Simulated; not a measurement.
# Pr6In2N2, a composed functional: a self-consistent calculation at fixed positions

Program: an electronic-structure code (development build), plane waves with its own PAW datasets. The cell is disordered. It was generated, and needn't be a real material.

## Input

Lengths are in Å, energies in eV and positions fractional. Keys for the starting density, mixing and convergence are left out.

```yaml
crystal:
  lattice:
    - [6.052507, -0.679333, -0.637114]
    - [0.68308, 6.723619, 0.350044]
    - [-0.387042, -0.184675, 6.346753]
  atoms:
    - { symbol: Pr, position: [0.469878, 0.197148, 0.675382] }
    - { symbol: Pr, position: [0.943319, 0.137399, 0.991589] }
    - { symbol: Pr, position: [0.092555, 0.533667, 0.727623] }
    - { symbol: Pr, position: [0.995281, 0.972075, 0.495257] }
    - { symbol: Pr, position: [0.582058, 0.714639, 0.652505] }
    - { symbol: Pr, position: [0.342722, 0.43641, 0.216246] }
    - { symbol: In, position: [0.817079, 0.362287, 0.349772] }
    - { symbol: In, position: [0.298787, 0.87102, 0.189062] }
    - { symbol: "N", position: [0.906759, 0.667112, 0.261238] }
    - { symbol: "N", position: [0.905107, 0.760063, 0.964072] }
kpoints:
  mp_grid: { grid: [3, 3, 3], shift: [0.0, 0.5, 0.5] }
magnetization:
  spin_polarized: false
scf:
  occupations: { method: fermi_dirac }
  lower_state_search: standard
hamiltonian:
  pseudopotentials: { kind: paw }
  xc: { exchange: r2scan, correlation: pbesol }
basis:
  ecutwfc: 500
```

## Result

- Free energy: -53756.2921 eV per cell, -5375.6292 eV per atom (its zero depends on the PAW datasets)
- Energy extrapolated to zero smearing: -53755.5407 eV per cell
- Valence electrons: 114
- k-points at the start of the run: 14
- Spin: not polarised

Electrons near each atom are the smooth valence density's integral over a sphere (radii in Å: Pr 1.40, In 1.40, N 1.02). The spheres may overlap, only waves up to 11 Å⁻¹ are summed, and the values aren't ionic charges.

| Atom | Electrons |
|---|---|
| Pr 1 | 10.52 |
| Pr 2 | 10.57 |
| Pr 3 | 10.57 |
| Pr 4 | 10.55 |
| Pr 5 | 10.49 |
| Pr 6 | 10.52 |
| In 7 | 11.77 |
| In 8 | 11.53 |
| N 9 | 4.53 |
| N 10 | 4.56 |

Long-wave Fourier components of the smooth valence density, as its integral over the cell times exp(-iG·r), in electrons:

| h k l | d, Å | Re | Im |
|---|---|---|---|
| 0 1 0 | 6.766 | -3.28 | 0.38 |
| 0 0 1 | 6.278 | -8.21 | -4.96 |
| 1 0 0 | 6.044 | 12.6 | -2.54 |
| 1 0 -1 | 4.752 | 9.75 | -1.60 |
| 0 1 1 | 4.635 | 2.25 | 2.31 |
| 0 1 -1 | 4.570 | 4.27 | -0.39 |
| 1 -1 0 | 4.537 | -0.35 | -2.14 |
| 1 1 0 | 4.478 | 7.81 | -0.88 |
| 1 0 1 | 4.042 | 1.04 | -10.8 |
| 1 -1 -1 | 3.928 | 5.61 | 0.99 |
| 1 1 -1 | 3.850 | 11.7 | 17.6 |
| 1 1 1 | 3.470 | -9.95 | -12.2 |
| 1 -1 1 | 3.469 | -5.94 | 10.3 |
| 0 2 0 | 3.383 | -2.98 | 4.96 |

This state isn't known to be the ground state.
